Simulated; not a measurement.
# Bi2Ag2K4, PBE0: a self-consistent calculation at fixed positions

Program: an electronic-structure code (development build), plane waves with its own PAW datasets. The cell is strained, with displaced atoms. It was generated, and needn't be a real material.

## Input

Lengths are in Å, energies in eV and positions fractional. Keys for the starting density, mixing and convergence are left out.

```yaml
crystal:
  lattice:
    - [5.316097, 4.210522, -0.03491]
    - [5.343115, -4.244568, -0.039045]
    - [0.044331, -0.003124, -6.329916]
  atoms:
    - { symbol: Bi, position: [0.23649, 0.775844, 0.756573] }
    - { symbol: Bi, position: [0.762172, 0.225693, 0.24862] }
    - { symbol: Ag, position: [0.5036, 0.497328, 0.997891] }
    - { symbol: Ag, position: [0.504029, 0.509404, 0.503175] }
    - { symbol: K, position: [0.678461, 0.973898, 0.741806] }
    - { symbol: K, position: [0.324911, 0.021616, 0.232218] }
    - { symbol: K, position: [0.973237, 0.680479, 0.268564] }
    - { symbol: K, position: [0.01792, 0.319372, 0.7507] }
kpoints:
  mp_grid: { grid: [2, 2, 2], shift: [0, 0, 0] }
magnetization:
  spin_polarized: false
scf:
  occupations: { method: fermi_dirac }
hamiltonian:
  pseudopotentials: { kind: paw }
  xc: pbe0
basis:
  ecutwfc: 420
```

## Result

The hybrid ran on the mesh above. Its free energy and density were then corrected to a 3×3×3 mesh, by adding the change that a PBE run showed between the two meshes.

- Free energy: -46139.5127 eV per cell, -5767.4391 eV per atom (its zero depends on the PAW datasets)
- Valence electrons: 104
- k-points at the start of the run: 8
- Spin: not polarised

Electrons near each atom are the smooth valence density's integral over a sphere (radii in Å: Bi 1.40, Ag 1.40, K 1.40). The spheres may overlap, only waves up to 11 Å⁻¹ are summed, and the values aren't ionic charges.

| Atom | Electrons |
|---|---|
| Bi 1 | 12.96 |
| Bi 2 | 12.96 |
| Ag 3 | 18.05 |
| Ag 4 | 18.03 |
| K 5 | 7.84 |
| K 6 | 7.84 |
| K 7 | 7.83 |
| K 8 | 7.83 |

Long-wave Fourier components of the smooth valence density, as the integral over the cell of the density times exp(-iG·r), in electrons:

| h k l | d, Å | Re | Im |
|---|---|---|---|
| 0 1 0 | 6.645 | -21.9 | 0.92 |
| 1 0 0 | 6.603 | -24.2 | 1.33 |
| 0 0 1 | 6.330 | 0.26 | 0.65 |
| 1 1 0 | 5.329 | 41.4 | -1.76 |
| 0 1 1 | 4.605 | -11.5 | -2.15 |
| 1 0 1 | 4.588 | 11.6 | -1.74 |
| 0 1 -1 | 4.562 | 13.0 | -1.29 |
| 1 0 -1 | 4.551 | -13.2 | -1.29 |
| 1 -1 0 | 4.228 | 1.94 | -0.29 |
| 1 1 1 | 4.105 | 2.61 | 0.40 |
| 1 1 -1 | 4.049 | -1.09 | -1.02 |
| 1 -1 -1 | 3.517 | 16.9 | -1.78 |
| 1 -1 1 | 3.514 | -17.7 | -0.86 |
| 0 2 0 | 3.322 | 13.8 | -0.70 |

This state isn't known to be the ground state.
